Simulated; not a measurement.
# Zn18O17, PBE: a self-consistent calculation at fixed positions

Program: an electronic-structure code (development build), plane waves with its own PAW datasets. The cell is a crystal's, with a point defect. It was generated, and needn't be a real material.

## Input

Lengths are in Å, energies in eV and positions fractional. Keys for the starting density, mixing and convergence are left out.

```yaml
crystal:
  lattice:
    - [9.78167914, 0.0, 0.0]
    - [-4.89083957, 8.47118262, 0.0]
    - [0.0, 0.0, 5.26580394]
  atoms:
    - { symbol: Zn, position: [0.111111111, 0.888888889, 0.0] }
    - { symbol: Zn, position: [0.111111111, 0.222222222, 0.0] }
    - { symbol: Zn, position: [0.111111111, 0.555555556, 0.0], spin: 0.25 }
    - { symbol: Zn, position: [0.444444444, 0.888888889, 0.0] }
    - { symbol: Zn, position: [0.444444444, 0.222222222, 0.0] }
    - { symbol: Zn, position: [0.444444444, 0.555555556, 0.0] }
    - { symbol: Zn, position: [0.777777778, 0.888888889, 0.0] }
    - { symbol: Zn, position: [0.777777778, 0.222222222, 0.0], spin: 0.25 }
    - { symbol: Zn, position: [0.777777778, 0.555555556, 0.0], spin: 0.25 }
    - { symbol: Zn, position: [0.222222222, 0.777777778, 0.5] }
    - { symbol: Zn, position: [0.222222222, 0.111111111, 0.5] }
    - { symbol: Zn, position: [0.222222222, 0.444444444, 0.5] }
    - { symbol: Zn, position: [0.555555556, 0.777777778, 0.5] }
    - { symbol: Zn, position: [0.555555556, 0.111111111, 0.5] }
    - { symbol: Zn, position: [0.555555556, 0.444444444, 0.5] }
    - { symbol: Zn, position: [0.888888889, 0.777777778, 0.5] }
    - { symbol: Zn, position: [0.888888889, 0.111111111, 0.5] }
    - { symbol: Zn, position: [0.888888889, 0.444444444, 0.5], spin: 0.25 }
    - { symbol: O, position: [0.111111111, 0.888888889, 0.379] }
    - { symbol: O, position: [0.111111111, 0.222222222, 0.379] }
    - { symbol: O, position: [0.111111111, 0.555555556, 0.379] }
    - { symbol: O, position: [0.444444444, 0.888888889, 0.379] }
    - { symbol: O, position: [0.444444444, 0.222222222, 0.379] }
    - { symbol: O, position: [0.444444444, 0.555555556, 0.379] }
    - { symbol: O, position: [0.777777778, 0.888888889, 0.379] }
    - { symbol: O, position: [0.777777778, 0.222222222, 0.379] }
    - { symbol: O, position: [0.777777778, 0.555555556, 0.379] }
    - { symbol: O, position: [0.222222222, 0.777777778, 0.879] }
    - { symbol: O, position: [0.222222222, 0.111111111, 0.879] }
    - { symbol: O, position: [0.222222222, 0.444444444, 0.879] }
    - { symbol: O, position: [0.555555556, 0.777777778, 0.879] }
    - { symbol: O, position: [0.555555556, 0.111111111, 0.879] }
    - { symbol: O, position: [0.555555556, 0.444444444, 0.879] }
    - { symbol: O, position: [0.888888889, 0.777777778, 0.879] }
    - { symbol: O, position: [0.888888889, 0.111111111, 0.879] }
kpoints:
  mp_grid: { grid: [2, 2, 4], shift: [0.0, 0.0, 0.5] }
magnetization:
  spin_polarized: true
scf:
  occupations: { method: fermi_dirac }
hamiltonian:
  pseudopotentials: { kind: paw }
  xc: pbe
basis:
  ecutwfc: 420
total_charge: 1
```

## Result

- Free energy: -69401.8264 eV per cell, -1982.9093 eV per atom (its zero depends on the PAW datasets)
- Energy extrapolated to zero smearing: -69401.7657 eV per cell
- Valence electrons: 317
- k-points at the start of the run: 4
- Spin: collinear, with every site's spin moment under 0.01 μB

Electrons near each atom are the smooth valence density's integral over a sphere (radii in Å: Zn 1.40, O 0.95). The spheres may overlap, only waves up to 11 Å⁻¹ are summed, and the values aren't ionic charges.

| Atom | Electrons |
|---|---|
| Zn 1 | 11.74 |
| Zn 2 | 11.74 |
| Zn 3 | 11.47 |
| Zn 4 | 11.73 |
| Zn 5 | 11.74 |
| Zn 6 | 11.73 |
| Zn 7 | 11.73 |
| Zn 8 | 11.47 |
| Zn 9 | 11.47 |
| Zn 10 | 11.74 |
| Zn 11 | 11.74 |
| Zn 12 | 11.74 |
| Zn 13 | 11.74 |
| Zn 14 | 11.74 |
| Zn 15 | 11.74 |
| Zn 16 | 11.74 |
| Zn 17 | 11.74 |
| Zn 18 | 11.49 |
| O 19 | 5.69 |
| O 20 | 5.69 |
| O 21 | 5.68 |
| O 22 | 5.69 |
| O 23 | 5.69 |
| O 24 | 5.69 |
| O 25 | 5.69 |
| O 26 | 5.68 |
| O 27 | 5.68 |
| O 28 | 5.69 |
| O 29 | 5.69 |
| O 30 | 5.69 |
| O 31 | 5.69 |
| O 32 | 5.69 |
| O 33 | 5.69 |
| O 34 | 5.69 |
| O 35 | 5.69 |

Long-wave Fourier components of the smooth valence density, as its integral over the cell times exp(-iG·r), in electrons:

| h k l | d, Å | Re | Im |
|---|---|---|---|
| 1 0 0 | 8.471 | -4.53 | -3.83 |
| 1 -1 0 | 8.471 | 5.58 | 2.01 |
| 0 1 0 | 8.471 | 5.58 | 2.01 |
| 0 0 1 | 5.266 | -4.11 | -3.85 |
| 2 -1 0 | 4.891 | 2.72 | 4.71 |
| 1 1 0 | 4.891 | 2.72 | 4.71 |
| 1 -2 0 | 4.891 | -5.44 | 0.00 |
| 1 0 1 | 4.472 | -0.61 | -5.30 |
| 1 0 -1 | 4.472 | -5.29 | 0.33 |
| 1 -1 1 | 4.472 | 2.36 | 4.74 |
| 1 -1 -1 | 4.472 | 4.89 | -2.12 |
| 0 1 1 | 4.472 | 2.36 | 4.74 |
| 0 1 -1 | 4.472 | 4.89 | -2.12 |
| 2 0 0 | 4.236 | -0.79 | -5.25 |

This state isn't known to be the ground state.
